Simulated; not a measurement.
# Cd6Cs2Pt, a composed functional: a self-consistent calculation at fixed positions

Program: an electronic-structure code (development build), plane waves with its own PAW datasets. The cell is a known structure type with other elements put in, at an estimated volume. It was generated, and needn't be a real material.

## Input

Lengths are in Å, energies in eV and positions fractional. Keys for the starting density, mixing and convergence are left out.

```yaml
crystal:
  lattice:
    - [0.0, 5.04445, 5.04445]
    - [5.04445, 0.0, 5.04445]
    - [5.04445, 5.04445, 0.0]
  atoms:
    - { symbol: Cd, position: [0.7647, 0.2353, 0.2353] }
    - { symbol: Cd, position: [0.2353, 0.7647, 0.2353] }
    - { symbol: Cd, position: [0.2353, 0.7647, 0.7647] }
    - { symbol: Cd, position: [0.7647, 0.2353, 0.7647] }
    - { symbol: Cd, position: [0.2353, 0.2353, 0.7647] }
    - { symbol: Cd, position: [0.7647, 0.7647, 0.2353] }
    - { symbol: Cs, position: [0.25, 0.25, 0.25] }
    - { symbol: Cs, position: [0.75, 0.75, 0.75] }
    - { symbol: Pt, position: [0.0, 0.0, 0.0] }
kpoints:
  mp_grid: { grid: [3, 3, 3], shift: [0.0, 0.0, 0.0] }
magnetization:
  spin_polarized: false
scf:
  occupations: { method: gaussian, width: 0.137 }
  lower_state_search: "off"
hamiltonian:
  pseudopotentials: { kind: paw }
  xc: { exchange: { pbe: 0.54, rpbe: 0.46 }, correlation: lyp }
basis:
  ecutwfc: 420
```

## Result

- Free energy: -73382.1571 eV per cell, -8153.5730 eV per atom (its zero depends on the PAW datasets)
- Energy extrapolated to zero smearing: -73382.1302 eV per cell
- Valence electrons: 156
- k-points at the start of the run: 4
- Spin: not polarised

Electrons near each atom are the smooth valence density's integral over a sphere (radii in Å: Cd 1.40, Cs 1.40, Pt 1.40). The spheres may overlap, only waves up to 11 Å⁻¹ are summed, and the values aren't ionic charges.

| Atom | Electrons |
|---|---|
| Cd 1 | 18.92 |
| Cd 2 | 18.92 |
| Cd 3 | 18.92 |
| Cd 4 | 18.92 |
| Cd 5 | 18.92 |
| Cd 6 | 18.92 |
| Cs 7 | 6.75 |
| Cs 8 | 6.75 |
| Pt 9 | 17.81 |

Long-wave Fourier components of the smooth valence density, as its integral over the cell times exp(-iG·r), in electrons:

| h k l | d, Å | Re | Im |
|---|---|---|---|
| 0 0 1 | 5.825 | 25.4 | 0.00 |
| 0 1 0 | 5.825 | 25.4 | 0.00 |
| 1 0 0 | 5.825 | 25.4 | 0.00 |
| 1 1 1 | 5.825 | 25.4 | 0.00 |
| 0 1 1 | 5.044 | 38.3 | 0.00 |
| 1 0 1 | 5.044 | 38.3 | 0.00 |
| 1 1 0 | 5.044 | 38.3 | 0.00 |
| 0 1 -1 | 3.567 | -8.14 | 0.00 |
| 1 0 -1 | 3.567 | -8.14 | 0.00 |
| 1 1 2 | 3.567 | -8.14 | 0.00 |
| 1 2 1 | 3.567 | -8.14 | 0.00 |
| 1 -1 0 | 3.567 | -8.14 | 0.00 |
| 2 1 1 | 3.567 | -8.14 | 0.00 |
| 0 1 2 | 3.042 | 8.59 | 0.00 |

This state isn't known to be the ground state.
